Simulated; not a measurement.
# SeNa2, a composed functional: a self-consistent calculation at fixed positions

Program: an electronic-structure code (development build), plane waves with its own PAW datasets. The cell is strained, with displaced atoms. It was generated, and needn't be a real material.

## Input

Lengths are in Å, energies in eV and positions fractional. Keys for the starting density, mixing and convergence are left out.

```yaml
crystal:
  lattice:
    - [0.004872, 3.48477, 3.478625]
    - [3.496299, -0.004554, 3.48805]
    - [3.486573, 3.484469, 0.005173]
  atoms:
    - { symbol: Se, position: [0.988313, 0.008877, 0.013109] }
    - { symbol: Na, position: [0.229364, 0.266074, 0.254415] }
    - { symbol: Na, position: [0.745488, 0.739013, 0.724297] }
kpoints:
  mp_grid: { grid: [5, 5, 5], shift: [0.0, 0.5, 0.0] }
magnetization:
  spin_polarized: false
scf:
  occupations: { method: gaussian, width: 0.154 }
  lower_state_search: "off"
hamiltonian:
  pseudopotentials: { kind: paw }
  xc: { exchange: r2scan, correlation: pbesol }
basis:
  ecutwfc: 500
```

## Result

- Free energy: -8468.8945 eV per cell, -2822.9648 eV per atom (its zero depends on the PAW datasets)
- Energy extrapolated to zero smearing: -8468.8945 eV per cell
- Valence electrons: 34
- k-points at the start of the run: 63
- Spin: not polarised

Electrons near each atom are the smooth valence density's integral over a sphere (radii in Å: Se 1.40, Na 1.40). The spheres may overlap, only waves up to 11 Å⁻¹ are summed, and the values aren't ionic charges.

| Atom | Electrons |
|---|---|
| Se 1 | 15.07 |
| Na 2 | 8.20 |
| Na 3 | 8.22 |

Long-wave Fourier components of the smooth valence density, as its integral over the cell times exp(-iG·r), in electrons:

| h k l | d, Å | Re | Im |
|---|---|---|---|
| 0 1 0 | 4.034 | 11.7 | -0.71 |
| 1 1 1 | 4.027 | 14.8 | -0.60 |
| 1 0 0 | 4.019 | 13.7 | 1.01 |
| 0 0 1 | 4.019 | 11.5 | -1.17 |
| 0 1 1 | 3.489 | -1.91 | -2.36 |
| 1 0 1 | 3.487 | -1.88 | -2.15 |
| 1 1 0 | 3.481 | -2.01 | -0.67 |
| 1 2 1 | 2.469 | 21.1 | 0.24 |
| 1 -1 0 | 2.468 | 21.3 | 2.35 |
| 0 1 -1 | 2.465 | 21.5 | -0.76 |
| 1 1 2 | 2.465 | 20.9 | 0.96 |
| 2 1 1 | 2.462 | 21.2 | 2.61 |
| 1 0 -1 | 2.459 | 21.3 | 1.59 |
| 0 2 1 | 2.107 | 10.8 | -1.46 |

This state isn't known to be the ground state.
